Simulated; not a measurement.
# Sr2BFeAs6, a composed functional: a self-consistent calculation at fixed positions

Program: an electronic-structure code (development build), plane waves with its own PAW datasets. The cell is a known structure type with other elements put in, at an estimated volume. It was generated, and needn't be a real material.

## Input

Lengths are in Å, energies in eV and positions fractional. Keys for the starting density, mixing and convergence are left out.

```yaml
crystal:
  lattice:
    - [0.0, 6.488396, 0.0]
    - [6.488396, 0.0, 0.0]
    - [3.244198, 3.244198, -4.603374]
  atoms:
    - { symbol: Sr, position: [0.75, 0.25, 0.5] }
    - { symbol: Sr, position: [0.25, 0.75, 0.5] }
    - { symbol: B, position: [0.5, 0.5, 0.0] }
    - { symbol: Fe, position: [0.0, 0.0, 0.0] }
    - { symbol: As, position: [0.235, 0.235, 0.53] }
    - { symbol: As, position: [0.765, 0.765, 0.47] }
    - { symbol: As, position: [0.248, 0.248, 0.0] }
    - { symbol: As, position: [0.248, 0.752, 0.0] }
    - { symbol: As, position: [0.752, 0.752, 0.0] }
    - { symbol: As, position: [0.752, 0.248, 0.0] }
kpoints:
  mp_grid: { grid: [2, 2, 3], shift: [0, 0, 0] }
magnetization:
  spin_polarized: false
scf:
  occupations: { method: fermi_dirac }
hamiltonian:
  pseudopotentials: { kind: paw }
  xc:
    exchange: pbe
    correlation: pbe
    exx: { coeff: 0.258, omega: 0.106 }
basis:
  ecutwfc: 420
```

## Result

The hybrid ran on the mesh above. Its free energy and density were then corrected to a 4×4×4 mesh, by adding the change that a PBE run showed between the two meshes.

- Free energy: -40868.5544 eV per cell, -4086.8554 eV per atom (its zero depends on the PAW datasets)
- Valence electrons: 129
- k-points at the start of the run: 6
- Spin: not polarised

Electrons near each atom are the smooth valence density's integral over a sphere (radii in Å: Sr 1.40, B 1.15, Fe 1.40, As 1.40). The spheres may overlap, only waves up to 11 Å⁻¹ are summed, and the values aren't ionic charges.

| Atom | Electrons |
|---|---|
| Sr 1 | 8.10 |
| Sr 2 | 8.10 |
| B 3 | 2.47 |
| Fe 4 | 16.91 |
| As 5 | 14.12 |
| As 6 | 14.12 |
| As 7 | 14.04 |
| As 8 | 14.05 |
| As 9 | 14.04 |
| As 10 | 14.05 |

Long-wave Fourier components of the smooth valence density, as its integral over the cell times exp(-iG·r), in electrons:

| h k l | d, Å | Re | Im |
|---|---|---|---|
| 0 1 0 | 5.304 | 15.1 | 0.00 |
| 0 1 1 | 5.304 | 15.1 | 0.00 |
| 1 0 0 | 5.304 | 15.1 | 0.00 |
| 1 0 1 | 5.304 | 15.1 | 0.00 |
| 0 0 1 | 4.603 | 27.4 | 0.00 |
| 1 1 1 | 4.588 | 27.0 | 0.00 |
| 1 -1 0 | 4.588 | 27.0 | 0.00 |
| 1 1 0 | 3.250 | 2.75 | 0.00 |
| 1 1 2 | 3.250 | 2.75 | 0.00 |
| 1 -1 1 | 3.250 | 2.74 | 0.00 |
| 1 -1 -1 | 3.250 | 2.74 | 0.00 |
| 0 2 1 | 3.244 | 2.38 | 0.00 |
| 2 0 1 | 3.244 | 2.38 | 0.00 |
| 0 1 2 | 2.774 | 5.17 | 0.00 |

This state isn't known to be the ground state.
